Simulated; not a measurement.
# La2GeMgO6, PBEsol with spin-orbit coupling: a self-consistent calculation at fixed positions

Program: an electronic-structure code (development build), plane waves with its own PAW datasets. The cell is strained, with displaced atoms. It was generated, and needn't be a real material.

## Input

Lengths are in Å, energies in eV and positions fractional. Keys for the starting density, mixing and convergence are left out.

```yaml
crystal:
  lattice:
    - [2.726933, 1.529869, 4.499619]
    - [-2.730769, 1.470698, 4.523191]
    - [-0.053162, -3.206108, 4.585019]
  atoms:
    - { symbol: La, position: [0.759051, 0.743351, 0.762935] }
    - { symbol: Ge, position: [0.48735, 0.509935, 0.520748] }
    - { symbol: Mg, position: [0.008941, 0.022022, 0.981649] }
    - { symbol: O, position: [0.674796, 0.24551, 0.795628] }
    - { symbol: O, position: [0.768734, 0.70625, 0.253693] }
    - { symbol: O, position: [0.25368, 0.779432, 0.701377] }
    - { symbol: O, position: [0.208837, 0.311528, 0.745468] }
    - { symbol: O, position: [0.740763, 0.207928, 0.320577] }
    - { symbol: O, position: [0.335311, 0.730154, 0.215916] }
    - { symbol: La, position: [0.236702, 0.248049, 0.238625] }
kpoints:
  mp_grid: { grid: [4, 4, 4], shift: [0.0, 0.5, 0.5] }
magnetization:
  noncollinear: true
  spin_orbit: true
scf:
  occupations: { method: fermi_dirac }
hamiltonian:
  pseudopotentials: { kind: paw_fr }
  xc: pbesol
basis:
  ecutwfc: 420
```

## Result

- Free energy: -21876.7809 eV per cell, -2187.6781 eV per atom (its zero depends on the PAW datasets)
- Energy extrapolated to zero smearing: -21876.7809 eV per cell
- Valence electrons: 82
- k-points at the start of the run: 32
- Spin: spinor wavefunctions, with every site's spin moment under 0.01 μB

Electrons near each atom are the smooth valence density's integral over a sphere (radii in Å: La 1.40, Ge 1.40, Mg 1.40, O 0.95). The spheres may overlap, only waves up to 11 Å⁻¹ are summed, and the values aren't ionic charges.

| Atom | Electrons |
|---|---|
| La 1 | 8.21 |
| Ge 2 | 15.29 |
| Mg 3 | 9.93 |
| O 4 | 5.77 |
| O 5 | 5.74 |
| O 6 | 5.78 |
| O 7 | 5.80 |
| O 8 | 5.70 |
| O 9 | 5.75 |
| La 10 | 8.17 |

Long-wave Fourier components of the smooth valence density, as its integral over the cell times exp(-iG·r), in electrons:

| h k l | d, Å | Re | Im |
|---|---|---|---|
| 1 1 1 | 4.534 | -9.48 | 0.49 |
| 0 0 1 | 4.488 | -3.56 | 2.52 |
| 1 0 0 | 4.466 | -5.74 | -0.98 |
| 0 1 0 | 4.411 | -4.90 | -0.17 |
| 0 1 1 | 3.944 | 16.4 | -2.35 |
| 1 0 1 | 3.869 | 17.0 | 0.72 |
| 1 1 0 | 3.814 | 15.9 | -0.95 |
| 1 1 2 | 2.797 | 15.1 | -0.73 |
| 1 0 -1 | 2.745 | 12.4 | -0.38 |
| 1 2 1 | 2.740 | 14.6 | -1.87 |
| 2 1 1 | 2.739 | 16.1 | -1.47 |
| 1 -1 0 | 2.728 | 14.2 | 3.65 |
| 0 1 -1 | 2.694 | 12.9 | -0.61 |
| 1 2 2 | 2.386 | -1.08 | 1.95 |

This state isn't known to be the ground state.
